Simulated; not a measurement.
# As2O6Tl6B2, PBE: a self-consistent calculation at fixed positions

Program: an electronic-structure code (development build), plane waves with its own PAW datasets. The cell is a known structure type with other elements put in, then strained and with its atoms displaced. It was generated, and needn't be a real material.

## Input

Lengths are in Å, energies in eV and positions fractional. Keys for the starting density, mixing and convergence are left out.

```yaml
crystal:
  lattice:
    - [5.201203, -0.002962, 0.058539]
    - [-2.603167, 4.576538, -0.059245]
    - [0.144081, -0.085191, 12.902434]
  atoms:
    - { symbol: As, position: [0.999687, 0.002722, 7.2e-05] }
    - { symbol: As, position: [0.995788, 0.994698, 0.498604] }
    - { symbol: O, position: [0.529351, 0.056973, 0.250465] }
    - { symbol: O, position: [0.478202, 0.517772, 0.749367] }
    - { symbol: O, position: [0.95487, 0.479168, 0.249736] }
    - { symbol: O, position: [0.471982, 0.955376, 0.751596] }
    - { symbol: O, position: [0.516933, 0.476281, 0.248038] }
    - { symbol: O, position: [0.048282, 0.524759, 0.74971] }
    - { symbol: Tl, position: [0.335617, 0.662278, 0.100435] }
    - { symbol: Tl, position: [0.663561, 0.331768, 0.597611] }
    - { symbol: Tl, position: [0.330576, 0.661097, 0.401586] }
    - { symbol: Tl, position: [0.668866, 0.330429, 0.902687] }
    - { symbol: B, position: [0.331849, 0.65932, 0.749184] }
    - { symbol: B, position: [0.659671, 0.336668, 0.250541] }
    - { symbol: Tl, position: [0.99432, 0.991927, 0.250841] }
    - { symbol: Tl, position: [0.0018, 0.004287, 0.74888] }
kpoints:
  mp_grid: { grid: [4, 4, 2], shift: [0.5, 0.0, 0.5] }
magnetization:
  spin_polarized: false
scf:
  occupations: { method: fermi_dirac }
  lower_state_search: "off"
hamiltonian:
  pseudopotentials: { kind: paw }
  xc: pbe
basis:
  ecutwfc: 420
```

## Result

- Free energy: -82092.3132 eV per cell, -5130.7696 eV per atom (its zero depends on the PAW datasets)
- Energy extrapolated to zero smearing: -82092.2439 eV per cell
- Valence electrons: 150
- k-points at the start of the run: 16
- Spin: not polarised

Electrons near each atom are the smooth valence density's integral over a sphere (radii in Å: As 1.40, O 0.95, Tl 1.40, B 1.15). The spheres may overlap, only waves up to 11 Å⁻¹ are summed, and the values aren't ionic charges.

| Atom | Electrons |
|---|---|
| As 1 | 13.68 |
| As 2 | 13.68 |
| O 3 | 5.89 |
| O 4 | 5.87 |
| O 5 | 5.83 |
| O 6 | 5.81 |
| O 7 | 5.91 |
| O 8 | 5.89 |
| Tl 9 | 11.13 |
| Tl 10 | 11.13 |
| Tl 11 | 11.13 |
| Tl 12 | 11.12 |
| B 13 | 6.26 |
| B 14 | 6.48 |
| Tl 15 | 11.13 |
| Tl 16 | 11.12 |

Long-wave Fourier components of the smooth valence density, as its integral over the cell times exp(-iG·r), in electrons:

| h k l | d, Å | Re | Im |
|---|---|---|---|
| 0 0 1 | 12.899 | -0.16 | -0.39 |
| 0 0 2 | 6.450 | -19.5 | 0.00 |
| 0 1 0 | 4.575 | 11.3 | -0.51 |
| 1 -1 0 | 4.523 | 12.3 | 0.09 |
| 1 0 0 | 4.519 | 11.7 | 0.27 |
| 0 1 -1 | 4.330 | -9.84 | -1.15 |
| 1 -1 1 | 4.303 | 9.19 | -0.01 |
| 0 0 3 | 4.300 | -0.14 | -0.14 |
| 0 1 1 | 4.294 | 9.81 | -0.19 |
| 1 0 1 | 4.282 | -8.81 | 0.04 |
| 1 0 -1 | 4.248 | 8.46 | 0.00 |
| 1 -1 -1 | 4.234 | -9.44 | 0.95 |
| 0 1 -2 | 3.755 | 12.3 | -0.55 |
| 1 -1 2 | 3.749 | 12.1 | -0.17 |

This state isn't known to be the ground state.
